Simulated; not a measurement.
# Cu8Ba2As4, a composed functional: a self-consistent calculation at fixed positions

Program: an electronic-structure code (development build), plane waves with its own PAW datasets. The cell is a slab in vacuum. It was generated, and needn't be a real material.

## Input

Lengths are in Å, energies in eV and positions fractional. Keys for the starting density, mixing and convergence are left out.

```yaml
crystal:
  lattice:
    - [4.153608, 0.0, 0.0]
    - [2.057476, 3.64399, 0.0]
    - [0.0, 0.0, 26.592931]
  atoms:
    - { symbol: Cu, position: [0.073906, 0.032489, 0.087457] }
    - { symbol: Cu, position: [0.808508, 0.67011, 0.390268] }
    - { symbol: Cu, position: [0.732495, 0.689619, 0.130726] }
    - { symbol: Cu, position: [0.501603, 0.322311, 0.431286] }
    - { symbol: Cu, position: [0.369623, 0.366219, 0.056921] }
    - { symbol: Cu, position: [0.153405, 0.009638, 0.363813] }
    - { symbol: Cu, position: [0.440556, 0.356033, 0.162838] }
    - { symbol: Cu, position: [0.185193, 0.96099, 0.467301] }
    - { symbol: Ba, position: [0.830108, 0.66729, 0.259863] }
    - { symbol: Ba, position: [0.552903, 0.299523, 0.568189] }
    - { symbol: As, position: [0.126285, 0.993116, 0.180246] }
    - { symbol: As, position: [0.859019, 0.662483, 0.480202] }
    - { symbol: As, position: [0.745247, 0.722124, 0.042372] }
    - { symbol: As, position: [0.495087, 0.343238, 0.344714] }
kpoints:
  mp_grid: { grid: [5, 5, 1], shift: [0.0, 0.5, 0.0] }
magnetization:
  spin_polarized: false
scf:
  occupations: { method: gaussian, width: 0.0433 }
  lower_state_search: "off"
hamiltonian:
  pseudopotentials: { kind: paw }
  xc: { exchange: r2scan, correlation: pbe }
basis:
  ecutwfc: 500
```

## Result

- Free energy: -84431.9363 eV per cell, -6030.8526 eV per atom (its zero depends on the PAW datasets)
- Energy extrapolated to zero smearing: -84431.9317 eV per cell
- Valence electrons: 232
- k-points at the start of the run: 13
- Spin: not polarised

Electrons near each atom are the smooth valence density's integral over a sphere (radii in Å: Cu 1.40, Ba 1.40, As 1.40). The spheres may overlap, only waves up to 11 Å⁻¹ are summed, and the values aren't ionic charges.

| Atom | Electrons |
|---|---|
| Cu 1 | 18.69 |
| Cu 2 | 18.80 |
| Cu 3 | 18.77 |
| Cu 4 | 18.78 |
| Cu 5 | 18.71 |
| Cu 6 | 18.77 |
| Cu 7 | 18.75 |
| Cu 8 | 18.80 |
| Ba 9 | 7.43 |
| Ba 10 | 7.38 |
| As 11 | 14.39 |
| As 12 | 14.37 |
| As 13 | 14.23 |
| As 14 | 14.41 |

Long-wave Fourier components of the smooth valence density, as its integral over the cell times exp(-iG·r), in electrons:

| h k l | d, Å | Re | Im |
|---|---|---|---|
| 0 0 1 | 26.593 | -18.1 | -122 |
| 0 0 2 | 13.296 | 51.9 | -12.9 |
| 0 0 3 | 8.864 | -25.2 | -99.6 |
| 0 0 4 | 6.648 | -47.5 | 6.57 |
| 0 0 5 | 5.319 | 4.07 | -2.08 |
| 0 0 6 | 4.432 | 4.19 | -13.7 |
| 0 0 7 | 3.799 | -19.1 | -32.6 |
| 0 1 0 | 3.644 | -0.66 | 1.44 |
| 1 0 0 | 3.617 | -6.43 | -4.04 |
| 0 1 1 | 3.610 | -5.39 | -1.98 |
| 0 1 -1 | 3.610 | -4.97 | 0.35 |
| 1 1 0 | 3.600 | 0.89 | 4.16 |
| 1 0 1 | 3.584 | -7.52 | 1.96 |
| 1 0 -1 | 3.584 | 1.67 | -3.14 |

This state isn't known to be the ground state.
